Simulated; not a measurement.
# Be2Br6, a composed functional: a self-consistent calculation at fixed positions

Program: an electronic-structure code (development build), plane waves with its own PAW datasets. The cell is a known structure type with other elements put in, at an estimated volume. It was generated, and needn't be a real material.

## Input

Lengths are in Å, energies in eV and positions fractional. Keys for the starting density, mixing and convergence are left out.

```yaml
crystal:
  lattice:
    - [5.074474, 0.0, 0.0]
    - [0.819271, 5.22699, 0.0]
    - [1.580555, 2.225037, 7.310483]
  atoms:
    - { symbol: Be, position: [0.18252, 0.5015, 0.18682] }
    - { symbol: Be, position: [0.81748, 0.4985, 0.81318] }
    - { symbol: Br, position: [0.86782, 0.2046, 0.14231] }
    - { symbol: Br, position: [0.13218, 0.7954, 0.85769] }
    - { symbol: Br, position: [0.21597, 0.22789, 0.46191] }
    - { symbol: Br, position: [0.78403, 0.77211, 0.53809] }
    - { symbol: Br, position: [0.45999, 0.77374, 0.20641] }
    - { symbol: Br, position: [0.54001, 0.22626, 0.79359] }
kpoints:
  mp_grid: { grid: [2, 2, 2], shift: [0, 0, 0] }
magnetization:
  spin_polarized: false
scf:
  occupations: { method: gaussian, width: 0.0101 }
hamiltonian:
  pseudopotentials: { kind: paw }
  xc:
    exchange: pbe
    correlation: pbe
    exx: { coeff: 0.104, omega: 0.214 }
basis:
  ecutwfc: 420
```

## Result

The hybrid ran on the mesh above. Its free energy and density were then corrected to a 4×4×3 mesh, by adding the change that a PBE run showed between the two meshes.

- Free energy: -16890.4509 eV per cell, -2111.3064 eV per atom (its zero depends on the PAW datasets)
- Valence electrons: 46
- k-points at the start of the run: 8
- Spin: not polarised

Electrons near each atom are the smooth valence density's integral over a sphere (radii in Å: Be 1.31, Br 1.40). The spheres may overlap, only waves up to 11 Å⁻¹ are summed, and the values aren't ionic charges.

| Atom | Electrons |
|---|---|
| Be 1 | 1.59 |
| Be 2 | 1.59 |
| Br 3 | 6.02 |
| Br 4 | 6.02 |
| Br 5 | 6.00 |
| Br 6 | 6.00 |
| Br 7 | 6.00 |
| Br 8 | 6.00 |

Long-wave Fourier components of the smooth valence density, as its integral over the cell times exp(-iG·r), in electrons:

| h k l | d, Å | Re | Im |
|---|---|---|---|
| 0 0 1 | 7.311 | 0.22 | 0.00 |
| 0 1 0 | 5.000 | 3.55 | 0.00 |
| 1 0 0 | 4.945 | 0.06 | 0.00 |
| 0 1 1 | 4.835 | -0.30 | 0.00 |
| 1 0 1 | 4.449 | -0.76 | 0.00 |
| 1 1 1 | 3.874 | 1.93 | 0.00 |
| 1 0 -1 | 3.816 | 0.42 | 0.00 |
| 1 1 0 | 3.703 | 0.10 | 0.00 |
| 0 1 -1 | 3.660 | 0.53 | 0.00 |
| 0 0 2 | 3.655 | -2.27 | 0.00 |
| 0 1 2 | 3.471 | 0.75 | 0.00 |
| 1 -1 0 | 3.355 | 0.05 | 0.00 |
| 1 0 2 | 3.201 | 11.5 | 0.00 |
| 1 1 2 | 3.199 | -11.4 | 0.00 |

This state isn't known to be the ground state.
